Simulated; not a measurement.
# Ru4Na2, r2SCAN: a self-consistent calculation at fixed positions

Program: an electronic-structure code (development build), plane waves with its own PAW datasets. The cell is a known structure type with other elements put in, then strained and with its atoms displaced. It was generated, and needn't be a real material.

## Input

Lengths are in Å, energies in eV and positions fractional. Keys for the starting density, mixing and convergence are left out.

```yaml
crystal:
  lattice:
    - [-0.002787, 3.447164, 3.511082]
    - [3.64265, -0.116624, 3.624919]
    - [3.590811, 3.509162, -0.064785]
  atoms:
    - { symbol: Ru, position: [0.452276, 0.523755, 0.526484] }
    - { symbol: Ru, position: [0.94411, 0.543576, 0.507791] }
    - { symbol: Ru, position: [0.508704, 0.492714, 0.002688] }
    - { symbol: Ru, position: [0.519948, 0.045784, 0.471481] }
    - { symbol: Na, position: [0.116392, 0.080893, 0.181961] }
    - { symbol: Na, position: [0.813894, 0.863216, 0.907549] }
kpoints:
  mp_grid: { grid: [5, 4, 4], shift: [0.0, 0.0, 0.0] }
magnetization:
  spin_polarized: false
scf:
  occupations: { method: fermi_dirac }
  lower_state_search: "off"
hamiltonian:
  pseudopotentials: { kind: paw }
  xc: r2scan
basis:
  ecutwfc: 500
```

## Result

- Free energy: -26534.9441 eV per cell, -4422.4907 eV per atom (its zero depends on the PAW datasets)
- Energy extrapolated to zero smearing: -26534.8339 eV per cell
- Valence electrons: 82
- k-points at the start of the run: 42
- Spin: not polarised

Electrons near each atom are the smooth valence density's integral over a sphere (radii in Å: Ru 1.40, Na 1.40). The spheres may overlap, only waves up to 11 Å⁻¹ are summed, and the values aren't ionic charges.

| Atom | Electrons |
|---|---|
| Ru 1 | 15.51 |
| Ru 2 | 15.55 |
| Ru 3 | 15.50 |
| Ru 4 | 15.49 |
| Na 5 | 8.68 |
| Na 6 | 8.68 |

Long-wave Fourier components of the smooth valence density, as its integral over the cell times exp(-iG·r), in electrons:

| h k l | d, Å | Re | Im |
|---|---|---|---|
| 0 1 0 | 4.248 | -12.8 | 3.13 |
| 0 0 1 | 4.168 | -14.5 | -2.50 |
| 1 0 0 | 4.071 | -15.6 | 4.65 |
| 1 1 1 | 4.066 | 11.7 | -3.91 |
| 0 1 1 | 3.618 | -0.73 | -6.20 |
| 1 1 0 | 3.597 | 0.01 | 4.85 |
| 1 0 1 | 3.533 | -2.95 | -0.21 |
| 0 1 -1 | 2.586 | 11.6 | 6.94 |
| 1 2 1 | 2.567 | -12.7 | -7.12 |
| 1 -1 0 | 2.546 | 12.7 | -2.96 |
| 1 0 -1 | 2.534 | 10.2 | 4.14 |
| 1 1 2 | 2.509 | -11.9 | 0.85 |
| 2 1 1 | 2.460 | -11.2 | 4.68 |
| 1 2 0 | 2.208 | -18.5 | -1.39 |

This state isn't known to be the ground state.
